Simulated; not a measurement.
# SiS, r2SCAN: a self-consistent calculation at fixed positions

Program: an electronic-structure code (development build), plane waves with its own PAW datasets. The cell is a known structure type with other elements put in, at an estimated volume. It was generated, and needn't be a real material.

## Input

Lengths are in Å, energies in eV and positions fractional. Keys for the starting density, mixing and convergence are left out.

```yaml
crystal:
  lattice:
    - [0.0, 2.437771, 2.437771]
    - [2.437771, 0.0, 2.437771]
    - [2.437771, 2.437771, 0.0]
  atoms:
    - { symbol: Si, position: [0.0, 0.0, 0.0] }
    - { symbol: S, position: [0.5, 0.5, 0.5] }
kpoints:
  mp_grid: { grid: [6, 6, 6], shift: [0.0, 0.0, 0.0] }
magnetization:
  spin_polarized: false
scf:
  occupations: { method: fermi_dirac }
  lower_state_search: "off"
hamiltonian:
  pseudopotentials: { kind: paw }
  xc: r2scan
basis:
  ecutwfc: 500
```

## Result

- Free energy: -1544.3964 eV per cell, -772.1982 eV per atom (its zero depends on the PAW datasets)
- Energy extrapolated to zero smearing: -1544.3874 eV per cell
- Valence electrons: 10
- k-points at the start of the run: 16
- Spin: not polarised

Electrons near each atom are the smooth valence density's integral over a sphere (radii in Å: Si 1.40, S 1.32). The spheres may overlap, only waves up to 11 Å⁻¹ are summed, and the values aren't ionic charges.

| Atom | Electrons |
|---|---|
| Si 1 | 3.49 |
| S 2 | 5.64 |

Long-wave Fourier components of the smooth valence density, as the integral over the cell of the density times exp(-iG·r), in electrons:

| h k l | d, Å | Re | Im |
|---|---|---|---|
| 0 0 1 | 2.815 | -1.47 | 0.00 |
| 0 1 0 | 2.815 | -1.47 | 0.00 |
| 1 0 0 | 2.815 | -1.47 | 0.00 |
| 1 1 1 | 2.815 | -1.47 | 0.00 |
| 0 1 1 | 2.438 | 2.15 | 0.00 |
| 1 0 1 | 2.438 | 2.15 | 0.00 |
| 1 1 0 | 2.438 | 2.15 | 0.00 |
| 1 2 1 | 1.724 | 0.12 | 0.00 |
| 2 1 1 | 1.724 | 0.12 | 0.00 |
| 0 1 -1 | 1.724 | 0.12 | 0.00 |
| 1 0 -1 | 1.724 | 0.12 | 0.00 |
| 1 1 2 | 1.724 | 0.12 | 0.00 |
| 1 -1 0 | 1.724 | 0.12 | 0.00 |
| 0 1 2 | 1.470 | -0.10 | 0.00 |

This state isn't known to be the ground state.
